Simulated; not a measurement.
# SnSmNi, HSE06: a self-consistent calculation at fixed positions

Program: an electronic-structure code (development build), plane waves with its own PAW datasets. The cell is a known structure type with other elements put in, at an estimated volume. It was generated, and needn't be a real material.

## Input

Lengths are in Å, energies in eV and positions fractional. Keys for the starting density, mixing and convergence are left out.

```yaml
crystal:
  lattice:
    - [0.0, 3.25002199, 3.25002199]
    - [3.25002199, 0.0, 3.25002199]
    - [3.25002199, 3.25002199, 0.0]
  atoms:
    - { symbol: Sn, position: [0.0, 0.0, 0.0] }
    - { symbol: Sm, position: [0.5, 0.5, 0.5], spin: 5.0 }
    - { symbol: Ni, position: [0.25, 0.25, 0.25], spin: 2.0 }
kpoints:
  mp_grid: { grid: [3, 3, 3], shift: [0, 0, 0] }
magnetization:
  spin_polarized: true
scf:
  occupations: { method: fermi_dirac }
hamiltonian:
  pseudopotentials: { kind: paw }
  xc: hse06
basis:
  ecutwfc: 420
```

## Result

The hybrid ran on the mesh above. Its free energy and density were then corrected to a 5×5×5 mesh, by adding the change that a PBE run showed between the two meshes.

- Free energy: -20113.8968 eV per cell, -6704.6323 eV per atom (its zero depends on the PAW datasets)
- Valence electrons: 48
- Spin: collinear
- Total spin moment of the cell: about 5.7 μB

Electrons near each atom are the smooth valence density's integral over a sphere (radii in Å: Sn 1.40, Sm 1.40, Ni 1.38). The spheres may overlap, only waves up to 11 Å⁻¹ are summed, and the values aren't ionic charges. The spin moments are the program's own, from other spheres that don't overlap.

| Atom | Electrons | Spin moment, μB |
|---|---|---|
| Sn 1 | 12.34 | 0.08 |
| Sm 2 | 13.65 | 5.17 |
| Ni 3 | 17.66 | 0.08 |

Long-wave Fourier components of the smooth valence density, as the integral over the cell of the density times exp(-iG·r), in electrons:

| h k l | d, Å | Re | Im |
|---|---|---|---|
| 0 0 1 | 3.753 | -0.67 | -15.0 |
| 0 1 0 | 3.753 | -0.67 | -15.0 |
| 1 0 0 | 3.753 | -0.67 | -15.0 |
| 1 1 1 | 3.753 | -0.67 | 15.0 |
| 0 1 1 | 3.250 | 3.71 | 0.01 |
| 1 0 1 | 3.250 | 3.71 | 0.00 |
| 1 1 0 | 3.250 | 3.71 | 0.00 |
| 0 1 -1 | 2.298 | 24.1 | 0.00 |
| 1 0 -1 | 2.298 | 24.1 | 0.00 |
| 1 1 2 | 2.298 | 24.1 | 0.00 |
| 1 2 1 | 2.298 | 24.1 | 0.00 |
| 1 -1 0 | 2.298 | 24.1 | 0.00 |
| 2 1 1 | 2.298 | 24.1 | 0.00 |
| 1 1 -1 | 1.960 | 0.19 | -10.3 |

This state isn't known to be the ground state. The atoms' spin moments are those before the correction to the finer mesh. A hybrid can settle in a wrong state on a partly filled d or f shell, so these values are doubtful.
